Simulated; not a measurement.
# TlRu2S2, r2SCAN: a self-consistent calculation at fixed positions

Program: an electronic-structure code (development build), plane waves with its own PAW datasets. The cell is a known structure type with other elements put in, at an estimated volume. It was generated, and needn't be a real material.

## Input

Lengths are in Å, energies in eV and positions fractional. Keys for the starting density, mixing and convergence are left out.

```yaml
crystal:
  lattice:
    - [0.0, 3.784081, 0.0]
    - [3.784081, 0.0, 0.0]
    - [1.892041, 1.892041, -6.701915]
  atoms:
    - { symbol: Tl, position: [0.0, 0.0, 0.0] }
    - { symbol: Ru, position: [0.75, 0.25, 0.5] }
    - { symbol: Ru, position: [0.25, 0.75, 0.5] }
    - { symbol: S, position: [0.36, 0.36, 0.28] }
    - { symbol: S, position: [0.64, 0.64, 0.72] }
kpoints:
  mp_grid: { grid: [5, 5, 3], shift: [0.5, 0.5, 0.5] }
magnetization:
  spin_polarized: false
scf:
  occupations: { method: cold, width: 0.0278 }
  lower_state_search: "off"
hamiltonian:
  pseudopotentials: { kind: paw }
  xc: r2scan
basis:
  ecutwfc: 500
```

## Result

- Free energy: -25052.6593 eV per cell, -5010.5319 eV per atom (its zero depends on the PAW datasets)
- Energy extrapolated to zero smearing: -25052.6594 eV per cell
- Valence electrons: 57
- k-points at the start of the run: 24
- Spin: not polarised

Electrons near each atom are the smooth valence density's integral over a sphere (radii in Å: Tl 1.40, Ru 1.40, S 1.32). The spheres may overlap, only waves up to 11 Å⁻¹ are summed, and the values aren't ionic charges.

| Atom | Electrons |
|---|---|
| Tl 1 | 11.17 |
| Ru 2 | 15.42 |
| Ru 3 | 15.42 |
| S 4 | 5.55 |
| S 5 | 5.55 |

Long-wave Fourier components of the smooth valence density, as its integral over the cell times exp(-iG·r), in electrons:

| h k l | d, Å | Re | Im |
|---|---|---|---|
| 0 0 1 | 6.702 | -19.4 | 0.00 |
| 0 1 0 | 3.642 | 3.93 | 0.00 |
| 0 1 1 | 3.642 | 3.93 | 0.00 |
| 1 0 0 | 3.642 | 3.93 | 0.00 |
| 1 0 1 | 3.642 | 3.93 | 0.00 |
| 0 0 2 | 3.351 | 23.2 | 0.00 |
| 0 1 2 | 2.888 | 10.8 | 0.00 |
| 0 1 -1 | 2.888 | 10.8 | 0.00 |
| 1 0 2 | 2.888 | 10.8 | 0.00 |
| 1 0 -1 | 2.888 | 10.8 | 0.00 |
| 1 1 1 | 2.676 | -7.03 | 0.00 |
| 1 -1 0 | 2.676 | -7.03 | 0.00 |
| 1 1 0 | 2.485 | 20.7 | 0.00 |
| 1 -1 1 | 2.485 | 20.7 | 0.00 |

This state isn't known to be the ground state.
